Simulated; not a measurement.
# C2Ba3O8, r2SCAN: a self-consistent calculation at fixed positions

Program: an electronic-structure code (development build), plane waves with its own PAW datasets. The cell is a known structure type with other elements put in, at an estimated volume. It was generated, and needn't be a real material.

## Input

Lengths are in Å, energies in eV and positions fractional. Keys for the starting density, mixing and convergence are left out.

```yaml
crystal:
  lattice:
    - [5.412942, 0.0, 0.0]
    - [-2.706471, 4.687752, 0.0]
    - [-2.706471, 1.562584, 6.761589]
  atoms:
    - { symbol: C, position: [0.4075, 0.5925, 0.2225] }
    - { symbol: C, position: [0.5925, 0.4075, 0.7775] }
    - { symbol: Ba, position: [0.0, 0.0, 0.0] }
    - { symbol: Ba, position: [0.2086, 0.7914, 0.6258] }
    - { symbol: Ba, position: [0.7914, 0.2086, 0.3742] }
    - { symbol: O, position: [0.3341, 0.6659, 0.0023] }
    - { symbol: O, position: [0.6659, 0.3341, 0.9977] }
    - { symbol: O, position: [0.2822, 0.7178, 0.2972] }
    - { symbol: O, position: [0.2822, 0.2672, 0.2972] }
    - { symbol: O, position: [0.7328, 0.7178, 0.2972] }
    - { symbol: O, position: [0.7178, 0.2822, 0.7028] }
    - { symbol: O, position: [0.2672, 0.2822, 0.7028] }
    - { symbol: O, position: [0.7178, 0.7328, 0.7028] }
kpoints:
  mp_grid: { grid: [4, 4, 3], shift: [0.5, 0.5, 0.5] }
magnetization:
  spin_polarized: false
scf:
  occupations: { method: fermi_dirac, width: 0.0517 }
  lower_state_search: "off"
hamiltonian:
  pseudopotentials: { kind: paw }
  xc: r2scan
basis:
  ecutwfc: 500
```

## Result

- Free energy: -22949.2878 eV per cell, -1765.3298 eV per atom (its zero depends on the PAW datasets)
- Energy extrapolated to zero smearing: -22949.2220 eV per cell
- Valence electrons: 86
- k-points at the start of the run: 16
- Spin: not polarised

Electrons near each atom are the smooth valence density's integral over a sphere (radii in Å: C 1.06, Ba 1.40, O 0.95). The spheres may overlap, only waves up to 11 Å⁻¹ are summed, and the values aren't ionic charges.

| Atom | Electrons |
|---|---|
| C 1 | 4.57 |
| C 2 | 4.57 |
| Ba 3 | 7.40 |
| Ba 4 | 7.42 |
| Ba 5 | 7.42 |
| O 6 | 5.68 |
| O 7 | 5.68 |
| O 8 | 5.73 |
| O 9 | 5.73 |
| O 10 | 5.73 |
| O 11 | 5.73 |
| O 12 | 5.73 |
| O 13 | 5.73 |

Long-wave Fourier components of the smooth valence density, as its integral over the cell times exp(-iG·r), in electrons:

| h k l | d, Å | Re | Im |
|---|---|---|---|
| 0 0 1 | 6.762 | -0.59 | 0.00 |
| 1 0 0 | 4.567 | -6.49 | 0.00 |
| 1 -1 -1 | 4.567 | -6.49 | 0.00 |
| 0 1 0 | 4.567 | -6.49 | 0.00 |
| 1 0 -1 | 4.255 | 4.17 | 0.00 |
| 1 -1 0 | 4.255 | 4.17 | 0.00 |
| 0 1 1 | 4.255 | 4.17 | 0.00 |
| 1 0 1 | 3.442 | -6.80 | 0.00 |
| 0 1 -1 | 3.442 | -6.80 | 0.00 |
| 1 -1 -2 | 3.442 | -6.80 | 0.00 |
| 0 0 2 | 3.381 | -14.3 | 0.00 |
| 0 1 2 | 3.068 | 8.88 | 0.00 |
| 1 0 -2 | 3.068 | 8.88 | 0.00 |
| 1 -1 1 | 3.068 | 8.88 | 0.00 |

This state isn't known to be the ground state.
